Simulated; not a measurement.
# Cu4La2, PBE: a self-consistent calculation at fixed positions

Program: an electronic-structure code (development build), plane waves with its own PAW datasets. The cell is disordered. It was generated, and needn't be a real material.

## Input

Lengths are in Å, energies in eV and positions fractional. Keys for the starting density, mixing and convergence are left out.

```yaml
crystal:
  lattice:
    - [4.582643, 0.770151, -1.119713]
    - [0.557099, 5.887152, 1.074005]
    - [-0.286486, 0.521078, 4.949907]
  atoms:
    - { symbol: Cu, position: [0.409771, 0.65223, 0.235505] }
    - { symbol: Cu, position: [0.454009, 0.975595, 0.442366] }
    - { symbol: Cu, position: [0.632562, 0.962436, 0.034484] }
    - { symbol: Cu, position: [0.268436, 0.584103, 0.679541] }
    - { symbol: La, position: [0.996101, 0.095979, 0.688579] }
    - { symbol: La, position: [0.895228, 0.486301, 0.033934] }
kpoints:
  mp_grid: { grid: [4, 3, 4], shift: [0.0, 0.0, 0.0] }
magnetization:
  spin_polarized: false
scf:
  occupations: { method: fermi_dirac }
  lower_state_search: "off"
hamiltonian:
  pseudopotentials: { kind: paw }
  xc: pbe
basis:
  ecutwfc: 420
```

## Result

- Free energy: -39000.0259 eV per cell, -6500.0043 eV per atom (its zero depends on the PAW datasets)
- Energy extrapolated to zero smearing: -38999.9575 eV per cell
- Valence electrons: 98
- k-points at the start of the run: 26
- Spin: not polarised

Electrons near each atom are the smooth valence density's integral over a sphere (radii in Å: Cu 1.40, La 1.40). The spheres may overlap, only waves up to 11 Å⁻¹ are summed, and the values aren't ionic charges.

| Atom | Electrons |
|---|---|
| Cu 1 | 18.57 |
| Cu 2 | 18.52 |
| Cu 3 | 18.52 |
| Cu 4 | 18.43 |
| La 5 | 8.29 |
| La 6 | 8.27 |

Long-wave Fourier components of the smooth valence density, as its integral over the cell times exp(-iG·r), in electrons:

| h k l | d, Å | Re | Im |
|---|---|---|---|
| 0 1 0 | 5.510 | 7.72 | 24.7 |
| 0 0 1 | 4.495 | -0.89 | -6.25 |
| 1 0 0 | 4.387 | -31.4 | -13.8 |
| 0 1 1 | 4.298 | 8.31 | -6.45 |
| 1 1 0 | 4.085 | -2.76 | 1.70 |
| 1 0 -1 | 3.886 | -1.71 | 1.39 |
| 1 -1 -1 | 3.231 | 2.83 | 2.16 |
| 1 1 -1 | 3.124 | 8.88 | 0.85 |
| 1 -1 0 | 3.017 | -26.7 | 38.8 |
| 0 1 -1 | 3.006 | -8.87 | 7.00 |
| 1 1 1 | 2.931 | -20.8 | 11.7 |
| 0 2 1 | 2.832 | 3.26 | 12.2 |
| 0 2 0 | 2.755 | 32.5 | -17.3 |
| 1 2 0 | 2.734 | -36.8 | 4.62 |

This state isn't known to be the ground state.
